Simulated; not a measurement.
# Co8Bi4O8, PBE +U: a self-consistent calculation at fixed positions

Program: an electronic-structure code (development build), plane waves with its own PAW datasets. The cell is a known structure type with other elements put in, at an estimated volume. It was generated, and needn't be a real material.

## Input

Lengths are in Å, energies in eV and positions fractional. Keys for the starting density, mixing and convergence are left out.

```yaml
crystal:
  lattice:
    - [3.99761939, 4.03014488, 0.0]
    - [7.99523878, -8.06028975, 0.0]
    - [3.96032901, 0.0, -4.30365051]
  atoms:
    - { symbol: Co, position: [0.0, 0.0, 0.0] }
    - { symbol: Co, position: [0.0, 0.5, 0.0] }
    - { symbol: Co, position: [0.0, 0.0, 0.5] }
    - { symbol: Co, position: [0.0, 0.5, 0.5] }
    - { symbol: Bi, position: [0.3725, 0.31375, 0.75] }
    - { symbol: Bi, position: [0.3725, 0.81375, 0.75] }
    - { symbol: Bi, position: [0.6275, 0.18625, 0.25] }
    - { symbol: Bi, position: [0.6275, 0.68625, 0.25] }
    - { symbol: O, position: [0.3541, 0.49375, 0.7899] }
    - { symbol: O, position: [0.3541, 0.99375, 0.7899] }
    - { symbol: O, position: [0.0125, 0.32295, 0.7101] }
    - { symbol: O, position: [0.0125, 0.82295, 0.7101] }
    - { symbol: O, position: [0.6459, 0.00625, 0.2101] }
    - { symbol: O, position: [0.6459, 0.50625, 0.2101] }
    - { symbol: O, position: [0.9875, 0.17705, 0.2899] }
    - { symbol: O, position: [0.9875, 0.67705, 0.2899] }
    - { symbol: Co, position: [0.5, 0.0, 0.0] }
    - { symbol: Co, position: [0.5, 0.5, 0.0] }
    - { symbol: Co, position: [0.0, 0.25, 0.5] }
    - { symbol: Co, position: [0.0, 0.75, 0.5] }
kpoints:
  mp_grid: { grid: [4, 2, 4], shift: [0.0, 0.5, 0.0] }
magnetization:
  spin_polarized: true
scf:
  occupations: { method: methfessel_paxton, width: 0.0551 }
hamiltonian:
  pseudopotentials: { kind: paw }
  xc: pbe
  hubbard:
    projectors: all-electron-ortho-atomic
    sites: [{ species: Co, l: d, u_eff: 1.04 }]
basis:
  ecutwfc: 420
```

## Result

- Free energy: -95115.4381 eV per cell, -4755.7719 eV per atom (its zero depends on the PAW datasets)
- Energy extrapolated to zero smearing: -95115.4385 eV per cell
- Valence electrons: 244
- k-points at the start of the run: 16
- Spin: collinear

Electrons near each atom are the smooth valence density's integral over a sphere (radii in Å: Co 1.39, Bi 1.40, O 0.95). The spheres may overlap, only waves up to 11 Å⁻¹ are summed, and the values aren't ionic charges. The spin moments are the program's own, from other spheres that don't overlap.

| Atom | Electrons | Spin moment, μB |
|---|---|---|
| Co 1 | 17.05 | 1.64 |
| Co 2 | 17.05 | 1.64 |
| Co 3 | 17.05 | 1.62 |
| Co 4 | 17.05 | 1.62 |
| Bi 5 | 12.76 | -0.01 |
| Bi 6 | 12.76 | -0.01 |
| Bi 7 | 12.76 | -0.01 |
| Bi 8 | 12.76 | -0.01 |
| O 9 | 5.80 | 0.03 |
| O 10 | 5.80 | 0.03 |
| O 11 | 5.80 | 0.03 |
| O 12 | 5.80 | 0.03 |
| O 13 | 5.80 | 0.03 |
| O 14 | 5.80 | 0.03 |
| O 15 | 5.80 | 0.03 |
| O 16 | 5.80 | 0.03 |
| Co 17 | 17.12 | 1.46 |
| Co 18 | 17.12 | 1.46 |
| Co 19 | 17.12 | 1.48 |
| Co 20 | 17.12 | 1.48 |

Long-wave Fourier components of the smooth valence density, as its integral over the cell times exp(-iG·r), in electrons:

| h k l | d, Å | Re | Im |
|---|---|---|---|
| 1 0 0 | 4.752 | 36.6 | 0.00 |
| 0 2 0 | 4.752 | 36.7 | 0.00 |
| 1 0 1 | 4.725 | -18.2 | 0.00 |
| 0 2 1 | 4.725 | 18.2 | 0.00 |
| 0 0 1 | 4.304 | -0.03 | 0.00 |
| 1 -2 0 | 4.030 | -28.0 | 0.00 |
| 1 -2 -1 | 2.942 | 5.78 | 0.00 |
| 1 -2 1 | 2.942 | -5.80 | 0.00 |
| 1 2 0 | 2.942 | 11.6 | 0.00 |
| 1 2 2 | 2.916 | -0.37 | 0.00 |
| 2 0 1 | 2.838 | -47.8 | 0.00 |
| 0 4 1 | 2.838 | 47.8 | 0.00 |
| 1 0 -1 | 2.567 | -84.3 | 0.00 |
| 0 2 -1 | 2.567 | 84.3 | 0.00 |

This state isn't known to be the ground state.
